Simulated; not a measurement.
# La4Bi4, PBEsol: a self-consistent calculation at fixed positions

Program: an electronic-structure code (development build), plane waves with its own PAW datasets. The cell is a known structure type with other elements put in, at an estimated volume, with no exact symmetry. It was generated, and needn't be a real material.

## Input

Lengths are in Å, energies in eV and positions fractional. Keys for the starting density, mixing and convergence are left out.

```yaml
crystal:
  lattice:
    - [-3.33164603, 0.03987005, 3.26992601]
    - [3.32309481, -6.5930783, 3.1816357]
    - [3.60410516, 6.95382774, 3.62212423]
  atoms:
    - { symbol: La, position: [0.035412, 0.982755, 0.971062] }
    - { symbol: La, position: [0.961795, 0.494022, 0.513109] }
    - { symbol: La, position: [0.492934, 0.011494, 0.497022] }
    - { symbol: La, position: [0.537888, 0.49499, 0.991958] }
    - { symbol: Bi, position: [0.004635, 0.219537, 0.742701] }
    - { symbol: Bi, position: [0.017933, 0.719041, 0.243317] }
    - { symbol: Bi, position: [0.516067, 0.213944, 0.248074] }
    - { symbol: Bi, position: [0.55583, 0.735364, 0.74014] }
kpoints:
  mp_grid: { grid: [4, 3, 3], shift: [0.5, 0.5, 0.0] }
magnetization:
  spin_polarized: false
scf:
  occupations: { method: methfessel_paxton, width: 0.104 }
  lower_state_search: "off"
hamiltonian:
  pseudopotentials: { kind: paw }
  xc: pbesol
basis:
  ecutwfc: 420
```

## Result

- Free energy: -73620.5099 eV per cell, -9202.5637 eV per atom (its zero depends on the PAW datasets)
- Energy extrapolated to zero smearing: -73620.5102 eV per cell
- Valence electrons: 104
- k-points at the start of the run: 18
- Spin: not polarised

Electrons near each atom are the smooth valence density's integral over a sphere (radii in Å: La 1.40, Bi 1.40). The spheres may overlap, only waves up to 11 Å⁻¹ are summed, and the values aren't ionic charges.

| Atom | Electrons |
|---|---|
| La 1 | 8.14 |
| La 2 | 8.15 |
| La 3 | 8.16 |
| La 4 | 8.12 |
| Bi 5 | 13.05 |
| Bi 6 | 12.97 |
| Bi 7 | 12.99 |
| Bi 8 | 13.07 |

Long-wave Fourier components of the smooth valence density, as its integral over the cell times exp(-iG·r), in electrons:

| h k l | d, Å | Re | Im |
|---|---|---|---|
| 0 0 1 | 8.169 | -0.88 | 2.66 |
| 0 1 0 | 7.609 | 1.69 | -0.02 |
| 0 1 -1 | 6.758 | -0.07 | 0.65 |
| 0 1 1 | 4.844 | -0.45 | 2.44 |
| 1 0 0 | 4.667 | 0.51 | 4.89 |
| 0 1 -2 | 4.208 | -2.46 | -3.30 |
| 0 0 2 | 4.085 | -18.2 | -1.39 |
| 1 0 -1 | 4.062 | 3.93 | -3.33 |
| 1 0 1 | 4.043 | -2.77 | 0.74 |
| 1 -1 0 | 4.024 | -0.14 | -5.62 |
| 0 2 -1 | 3.973 | 3.35 | 1.29 |
| 1 1 0 | 3.934 | -3.04 | -2.97 |
| 1 -1 1 | 3.873 | -16.1 | 10.7 |
| 1 1 -1 | 3.808 | -17.6 | -0.88 |

This state isn't known to be the ground state.
